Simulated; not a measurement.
# Si2Ru2Dy, r2SCAN +U with spin-orbit coupling: a self-consistent calculation at fixed positions

Program: an electronic-structure code (development build), plane waves with its own PAW datasets. The cell is a known structure type with other elements put in, at an estimated volume. It was generated, and needn't be a real material.

## Input

Lengths are in Å, energies in eV and positions fractional. Keys for the starting density, mixing and convergence are left out.

```yaml
crystal:
  lattice:
    - [0.0, 4.102478, 0.0]
    - [4.102478, 0.0, 0.0]
    - [2.051239, 2.051239, -4.999704]
  atoms:
    - { symbol: Si, position: [0.378, 0.378, 0.244] }
    - { symbol: Si, position: [0.622, 0.622, 0.756] }
    - { symbol: Ru, position: [0.75, 0.25, 0.5] }
    - { symbol: Ru, position: [0.25, 0.75, 0.5] }
    - { symbol: Dy, position: [0.0, 0.0, 0.0] }
kpoints:
  mp_grid: { grid: [5, 5, 4], shift: [0.0, 0.0, 0.5] }
magnetization:
  noncollinear: true
  spin_orbit: true
scf:
  occupations: { method: fermi_dirac }
hamiltonian:
  pseudopotentials: { kind: paw_fr }
  xc: r2scan
  hubbard:
    projectors: all-electron-ortho-atomic
    sites: [{ species: Dy, l: f, u_eff: 1.65 }]
basis:
  ecutwfc: 500
```

## Result

- Free energy: -23643.3753 eV per cell, -4728.6751 eV per atom (its zero depends on the PAW datasets)
- Energy extrapolated to zero smearing: -23643.2737 eV per cell
- Valence electrons: 60
- k-points at the start of the run: 30
- Spin: spinor wavefunctions, with every site's spin moment under 0.01 μB

Electrons near each atom are the smooth valence density's integral over a sphere (radii in Å: Si 1.40, Ru 1.40, Dy 1.40). The spheres may overlap, only waves up to 11 Å⁻¹ are summed, and the values aren't ionic charges.

| Atom | Electrons |
|---|---|
| Si 1 | 3.91 |
| Si 2 | 3.91 |
| Ru 3 | 15.42 |
| Ru 4 | 15.42 |
| Dy 5 | 17.79 |

Eigenvalues of the Hubbard occupation matrices (spin and orbital together):

- Dy 5 4f: 0.01 0.01 0.01 0.01 0.71 0.71 0.99 0.99 1.00 1.00 1.00 1.00 1.00 1.00

Long-wave Fourier components of the smooth valence density, as its integral over the cell times exp(-iG·r), in electrons:

| h k l | d, Å | Re | Im |
|---|---|---|---|
| 0 0 1 | 5.000 | -9.94 | 0.00 |
| 0 1 0 | 3.796 | 11.9 | 0.00 |
| 0 1 1 | 3.796 | 11.9 | 0.00 |
| 1 0 0 | 3.796 | 11.9 | 0.00 |
| 1 0 1 | 3.796 | 11.9 | 0.00 |
| 1 1 1 | 2.901 | -4.49 | 0.00 |
| 1 -1 0 | 2.901 | -4.49 | 0.00 |
| 0 1 2 | 2.587 | 12.1 | 0.00 |
| 0 1 -1 | 2.587 | 12.1 | 0.00 |
| 1 0 2 | 2.587 | 12.1 | 0.00 |
| 1 0 -1 | 2.587 | 12.1 | 0.00 |
| 1 1 0 | 2.509 | 26.9 | 0.00 |
| 1 1 2 | 2.509 | 26.9 | 0.00 |
| 1 -1 1 | 2.509 | 26.9 | 0.00 |

A later search on this cell and these settings reached a state 1005 meV per atom lower, so the state above isn't the ground state. An open f shell has many self-consistent states, and a run often ends in a higher one.
